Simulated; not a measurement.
# Li4Ga4S8, r2SCAN: a self-consistent calculation at fixed positions

Program: an electronic-structure code (development build), plane waves with its own PAW datasets. The cell matches entry 9007841 of the Crystallography Open Database, at 1.035 times its volume per atom.

## Input

Lengths are in Å, energies in eV and positions fractional. Keys for the starting density, mixing and convergence are left out.

```yaml
crystal:
  lattice:
    - [6.593939, 0.0, 0.0]
    - [0.0, 7.962492, 0.0]
    - [0.0, 0.0, 6.309708]
  atoms:
    - { symbol: Li, position: [0.4178, 0.1445, 0.1255] }
    - { symbol: Li, position: [0.5822, 0.8555, 0.6255] }
    - { symbol: Li, position: [0.0822, 0.6445, 0.6255] }
    - { symbol: Li, position: [0.9178, 0.3555, 0.1255] }
    - { symbol: Ga, position: [0.0736, 0.1271, 0.6135] }
    - { symbol: Ga, position: [0.9264, 0.8729, 0.1135] }
    - { symbol: Ga, position: [0.4264, 0.6271, 0.1135] }
    - { symbol: Ga, position: [0.5736, 0.3729, 0.6135] }
    - { symbol: S, position: [0.0951, 0.6351, 0.0065] }
    - { symbol: S, position: [0.9049, 0.3649, 0.5065] }
    - { symbol: S, position: [0.4049, 0.1351, 0.5065] }
    - { symbol: S, position: [0.5951, 0.8649, 0.0065] }
    - { symbol: S, position: [0.0659, 0.1153, 0.9879] }
    - { symbol: S, position: [0.9341, 0.8847, 0.4879] }
    - { symbol: S, position: [0.4341, 0.6153, 0.4879] }
    - { symbol: S, position: [0.5659, 0.3847, 0.9879] }
kpoints:
  mp_grid: { grid: [3, 3, 3], shift: [0.0, 0.0, 0.5] }
magnetization:
  spin_polarized: false
scf:
  occupations: { method: fermi_dirac, width: 0.012 }
  lower_state_search: "off"
hamiltonian:
  pseudopotentials: { kind: paw }
  xc: r2scan
basis:
  ecutwfc: 500
```

## Result

- Free energy: -23246.9630 eV per cell, -1452.9352 eV per atom (its zero depends on the PAW datasets)
- Energy extrapolated to zero smearing: -23246.9630 eV per cell
- Valence electrons: 112
- k-points at the start of the run: 8
- Spin: not polarised

Electrons near each atom are the smooth valence density's integral over a sphere (radii in Å: Li 1.40, Ga 1.40, S 1.32). The spheres may overlap, only waves up to 11 Å⁻¹ are summed, and the values aren't ionic charges.

| Atom | Electrons |
|---|---|
| Li 1 | 2.84 |
| Li 2 | 2.84 |
| Li 3 | 2.84 |
| Li 4 | 2.84 |
| Ga 5 | 12.21 |
| Ga 6 | 12.21 |
| Ga 7 | 12.21 |
| Ga 8 | 12.21 |
| S 9 | 5.41 |
| S 10 | 5.41 |
| S 11 | 5.41 |
| S 12 | 5.41 |
| S 13 | 5.42 |
| S 14 | 5.42 |
| S 15 | 5.42 |
| S 16 | 5.42 |

Long-wave Fourier components of the smooth valence density, as its integral over the cell times exp(-iG·r), in electrons:

| h k l | d, Å | Re | Im |
|---|---|---|---|
| 1 1 0 | 5.079 | 25.1 | 0.00 |
| 1 -1 0 | 5.079 | 25.1 | 0.00 |
| 0 1 1 | 4.945 | 16.8 | 20.1 |
| 0 1 -1 | 4.945 | -16.8 | 20.1 |
| 0 2 0 | 3.981 | -3.23 | 0.00 |
| 1 1 1 | 3.956 | 7.08 | 8.77 |
| 1 1 -1 | 3.956 | -7.08 | 8.77 |
| 1 -1 1 | 3.956 | 7.08 | 8.77 |
| 1 -1 -1 | 3.956 | -7.08 | 8.77 |
| 1 2 0 | 3.408 | -33.3 | 0.00 |
| 1 -2 0 | 3.408 | 33.3 | 0.00 |
| 2 0 0 | 3.297 | 39.5 | 0.00 |
| 0 0 2 | 3.155 | 28.3 | -43.3 |
| 2 1 0 | 3.046 | -13.0 | 0.00 |

This state isn't known to be the ground state.
